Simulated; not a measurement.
# PBO4, LC-ωPBE: a self-consistent calculation at fixed positions

Program: an electronic-structure code (development build), plane waves with its own PAW datasets. The cell matches entry 1010299 of the Crystallography Open Database, at 1.039 times its volume per atom.

## Input

Lengths are in Å, energies in eV and positions fractional. Keys for the starting density, mixing and convergence are left out.

```yaml
crystal:
  lattice:
    - [0.0, 4.387949, 0.0]
    - [4.387949, 0.0, 0.0]
    - [2.193975, 2.193975, -3.362879]
  atoms:
    - { symbol: P, position: [0.0, 0.0, 0.0] }
    - { symbol: B, position: [0.75, 0.25, 0.5] }
    - { symbol: O, position: [0.391, 0.269, 0.738] }
    - { symbol: O, position: [0.731, 0.129, 0.262] }
    - { symbol: O, position: [0.871, 0.993, 0.738] }
    - { symbol: O, position: [0.007, 0.609, 0.262] }
kpoints:
  mp_grid: { grid: [3, 3, 3], shift: [0, 0, 0] }
magnetization:
  spin_polarized: false
scf:
  occupations: { method: fermi_dirac }
hamiltonian:
  pseudopotentials: { kind: paw }
  xc: lc_wpbe
basis:
  ecutwfc: 420
```

## Result

The hybrid ran on the mesh above. Its free energy and density were then corrected to a 5×5×5 mesh, by adding the change that a PBE run showed between the two meshes.

- Free energy: -3190.7182 eV per cell, -531.7864 eV per atom (its zero depends on the PAW datasets)
- Valence electrons: 32
- k-points at the start of the run: 6
- Spin: not polarised

Electrons near each atom are the smooth valence density's integral over a sphere (radii in Å: P 1.39, B 1.15, O 0.95). The spheres may overlap, only waves up to 11 Å⁻¹ are summed, and the values aren't ionic charges.

| Atom | Electrons |
|---|---|
| P 1 | 9.13 |
| B 2 | 5.15 |
| O 3 | 6.03 |
| O 4 | 6.03 |
| O 5 | 6.03 |
| O 6 | 6.03 |

Long-wave Fourier components of the smooth valence density, as its integral over the cell times exp(-iG·r), in electrons:

| h k l | d, Å | Re | Im |
|---|---|---|---|
| 0 1 0 | 3.675 | 6.02 | -6.61 |
| 0 1 1 | 3.675 | 6.02 | 6.61 |
| 1 0 0 | 3.675 | 6.02 | 6.61 |
| 1 0 1 | 3.675 | 6.02 | -6.61 |
| 0 0 1 | 3.363 | -0.89 | 0.00 |
| 1 -1 0 | 3.103 | -0.32 | 0.00 |
| 1 1 1 | 3.103 | -0.32 | 0.00 |
| 1 1 0 | 2.280 | 1.30 | 11.0 |
| 1 1 2 | 2.280 | 1.30 | -11.0 |
| 1 -1 1 | 2.280 | 1.30 | 11.0 |
| 1 -1 -1 | 2.280 | 1.30 | -11.0 |
| 0 2 1 | 2.194 | -6.78 | 0.00 |
| 2 0 1 | 2.194 | -6.78 | 0.00 |
| 0 1 2 | 1.996 | -2.53 | 2.34 |

This state isn't known to be the ground state.
